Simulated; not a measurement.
# Fe2O4, PBE +U: a self-consistent calculation at fixed positions

Program: an electronic-structure code (development build), plane waves with its own PAW datasets. The cell is a known structure type with other elements put in, at an estimated volume. It was generated, and needn't be a real material.

## Input

Lengths are in Å, energies in eV and positions fractional. Keys for the starting density, mixing and convergence are left out.

```yaml
crystal:
  lattice:
    - [4.422886, 0.0, 0.0]
    - [0.0, 4.422886, 0.0]
    - [0.0, 0.0, 2.90739153]
  atoms:
    - { symbol: Fe, position: [0.0, 0.0, 0.0], spin: 4.0 }
    - { symbol: Fe, position: [0.5, 0.5, 0.5], spin: 4.0 }
    - { symbol: O, position: [0.304, 0.304, 0.0] }
    - { symbol: O, position: [0.696, 0.696, 0.0] }
    - { symbol: O, position: [0.804, 0.196, 0.5] }
    - { symbol: O, position: [0.196, 0.804, 0.5] }
kpoints:
  mp_grid: { grid: [4, 4, 6], shift: [0.0, 0.0, 0.0] }
magnetization:
  spin_polarized: true
scf:
  occupations: { method: fermi_dirac, width: 0.0675 }
hamiltonian:
  pseudopotentials: { kind: paw }
  xc: pbe
  hubbard:
    sites: [{ species: Fe, l: d, u_eff: 6.64 }]
    projectors: all-electron-ortho-atomic
basis:
  ecutwfc: 420
```

## Result

- Free energy: -11219.7715 eV per cell, -1869.9619 eV per atom (its zero depends on the PAW datasets)
- Energy extrapolated to zero smearing: -11219.7627 eV per cell
- Valence electrons: 56
- k-points at the start of the run: 24
- Spin: collinear
- Total spin moment of the cell: about 8.1 μB

Electrons near each atom are the smooth valence density's integral over a sphere (radii in Å: Fe 1.40, O 0.95). The spheres may overlap, only waves up to 11 Å⁻¹ are summed, and the values aren't ionic charges. The spin moments are the program's own, from other spheres that don't overlap.

| Atom | Electrons | Spin moment, μB |
|---|---|---|
| Fe 1 | 16.66 | 3.63 |
| Fe 2 | 16.66 | 3.63 |
| O 3 | 5.73 | -0.01 |
| O 4 | 5.73 | -0.01 |
| O 5 | 5.73 | -0.01 |
| O 6 | 5.73 | -0.01 |

Long-wave Fourier components of the smooth valence density, as its integral over the cell times exp(-iG·r), in electrons:

| h k l | d, Å | Re | Im |
|---|---|---|---|
| 1 1 0 | 3.127 | 24.6 | 0.00 |
| 1 -1 0 | 3.127 | 24.6 | 0.00 |
| 0 1 1 | 2.429 | 14.4 | 0.00 |
| 0 1 -1 | 2.429 | 14.4 | 0.00 |
| 1 0 1 | 2.429 | 14.4 | 0.00 |
| 1 0 -1 | 2.429 | 14.4 | 0.00 |
| 0 2 0 | 2.211 | 7.53 | 0.00 |
| 2 0 0 | 2.211 | 7.53 | 0.00 |
| 1 1 1 | 2.129 | -11.7 | 0.00 |
| 1 1 -1 | 2.129 | -11.7 | 0.00 |
| 1 -1 1 | 2.129 | 11.7 | 0.00 |
| 1 -1 -1 | 2.129 | 11.7 | 0.00 |
| 1 2 0 | 1.978 | 7.08 | 0.00 |
| 1 -2 0 | 1.978 | -7.08 | 0.00 |

This state isn't known to be the ground state.
